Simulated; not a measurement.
# Tl4Sn4, a composed functional: a self-consistent calculation at fixed positions

Program: an electronic-structure code (development build), plane waves with its own PAW datasets. The cell is a crystal's, with a point defect. It was generated, and needn't be a real material.

## Input

Lengths are in Å, energies in eV and positions fractional. Keys for the starting density, mixing and convergence are left out.

```yaml
crystal:
  lattice:
    - [4.966765, -0.061533, 0.022926]
    - [-0.061533, 5.232437, 0.084824]
    - [0.039242, 0.145189, 8.716699]
  atoms:
    - { symbol: Tl, position: [0.47874, 0.528506, 0.01147] }
    - { symbol: Sn, position: [0.441332, 0.475024, 0.49212] }
    - { symbol: Tl, position: [0.992271, 0.532687, 0.227849] }
    - { symbol: Sn, position: [0.030459, 0.489975, 0.751666] }
    - { symbol: Sn, position: [0.491205, 0.979781, 0.227641] }
    - { symbol: Sn, position: [0.537678, 0.994821, 0.772517] }
    - { symbol: Tl, position: [0.000548, 0.962361, 0.000141] }
    - { symbol: Tl, position: [0.021191, 0.029341, 0.474822] }
kpoints:
  mp_grid: { grid: [4, 4, 2], shift: [0.0, 0.5, 0.0] }
magnetization:
  spin_polarized: false
scf:
  occupations: { method: fermi_dirac }
  lower_state_search: "off"
hamiltonian:
  pseudopotentials: { kind: paw }
  xc: { exchange: { rpbe: 0.2, pbe: 0.8 }, correlation: pbe }
basis:
  ecutwfc: 420
```

## Result

- Free energy: -69890.8422 eV per cell, -8736.3553 eV per atom (its zero depends on the PAW datasets)
- Energy extrapolated to zero smearing: -69890.7637 eV per cell
- Valence electrons: 108
- k-points at the start of the run: 16
- Spin: not polarised

Electrons near each atom are the smooth valence density's integral over a sphere (radii in Å: Tl 1.40, Sn 1.40). The spheres may overlap, only waves up to 11 Å⁻¹ are summed, and the values aren't ionic charges.

| Atom | Electrons |
|---|---|
| Tl 1 | 11.32 |
| Sn 2 | 12.09 |
| Tl 3 | 11.31 |
| Sn 4 | 12.09 |
| Sn 5 | 12.14 |
| Sn 6 | 12.07 |
| Tl 7 | 11.34 |
| Tl 8 | 11.25 |

Long-wave Fourier components of the smooth valence density, as its integral over the cell times exp(-iG·r), in electrons:

| h k l | d, Å | Re | Im |
|---|---|---|---|
| 0 0 1 | 8.713 | 4.52 | -2.24 |
| 0 1 0 | 5.229 | -0.01 | 3.76 |
| 1 0 0 | 4.965 | -1.30 | -6.31 |
| 0 1 1 | 4.550 | 6.09 | 6.26 |
| 0 1 -1 | 4.420 | -0.61 | 9.32 |
| 0 0 2 | 4.356 | -1.59 | 0.25 |
| 1 0 1 | 4.332 | -1.83 | 4.99 |
| 1 0 -1 | 4.296 | 0.23 | 2.99 |
| 1 -1 0 | 3.645 | -2.18 | 6.44 |
| 1 1 0 | 3.558 | -3.64 | 6.26 |
| 0 1 2 | 3.403 | -0.89 | 2.66 |
| 1 -1 -1 | 3.382 | 0.52 | 1.53 |
| 1 -1 1 | 3.344 | -10.6 | -4.61 |
| 1 1 1 | 3.328 | -6.77 | -3.73 |

This state isn't known to be the ground state.
